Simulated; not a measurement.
# YbO2Cl, r2SCAN: a self-consistent calculation at fixed positions

Program: an electronic-structure code (development build), plane waves with its own PAW datasets. The system is an isolated atom, molecule or cluster in a periodic box.

## Input

Lengths are in Å, energies in eV and positions fractional. Keys for the starting density, mixing and convergence are left out.

```yaml
crystal:
  lattice:
    - [10.511439, 0.0, 0.0]
    - [0.0, 11.49972, 0.0]
    - [0.0, 0.0, 8.749149]
  atoms:
    - { symbol: Yb, position: [0.466631316, 0.458386936, 0.493814659] }
    - { symbol: O, position: [0.345492916, 0.315801398, 0.510912128] }
    - { symbol: O, position: [0.654507084, 0.439692906, 0.415083541] }
    - { symbol: Cl, position: [0.377338379, 0.684198602, 0.584916459] }
kpoints:
  mp_grid: { grid: [1, 1, 1], shift: [0.0, 0.0, 0.0] }
magnetization:
  spin_polarized: false
scf:
  occupations: { method: gaussian, width: 0.0155 }
  lower_state_search: standard
hamiltonian:
  pseudopotentials: { kind: paw }
  xc: r2scan
total_charge: 1
basis:
  ecutwfc: 500
```

## Result

- Free energy: -16013.1717 eV per cell, -4003.2929 eV per atom (its zero depends on the PAW datasets)
- Energy extrapolated to zero smearing: -16013.1619 eV per cell
- Valence electrons: 42
- k-points at the start of the run: 1
- Spin: not polarised

Electrons near each atom are the smooth valence density's integral over a sphere (radii in Å: Yb 1.40, O 0.95, Cl 1.28). The spheres may overlap, only waves up to 11 Å⁻¹ are summed, and the values aren't ionic charges.

| Atom | Electrons |
|---|---|
| Yb 1 | 21.96 |
| O 2 | 5.28 |
| O 3 | 5.28 |
| Cl 4 | 5.91 |

Long-wave Fourier components of the smooth valence density, as its integral over the cell times exp(-iG·r), in electrons:

| h k l | d, Å | Re | Im |
|---|---|---|---|
| 0 1 0 | 11.500 | -32.1 | -7.38 |
| 1 0 0 | 10.511 | -33.0 | -9.15 |
| 0 0 1 | 8.749 | -38.3 | -0.19 |
| 1 1 0 | 7.759 | 26.6 | 9.06 |
| 1 -1 0 | 7.759 | 26.3 | -1.99 |
| 0 1 1 | 6.963 | 25.8 | 9.87 |
| 0 1 -1 | 6.963 | 33.4 | 5.68 |
| 1 0 1 | 6.724 | 35.2 | 8.70 |
| 1 0 -1 | 6.724 | 25.7 | 8.64 |
| 1 1 1 | 5.805 | -24.5 | -10.1 |
| 1 1 -1 | 5.805 | -23.5 | -8.96 |
| 1 -1 1 | 5.805 | -31.0 | 0.08 |
| 1 -1 -1 | 5.805 | -19.9 | 4.15 |
| 0 2 0 | 5.750 | 14.2 | 13.9 |

This state isn't known to be the ground state.
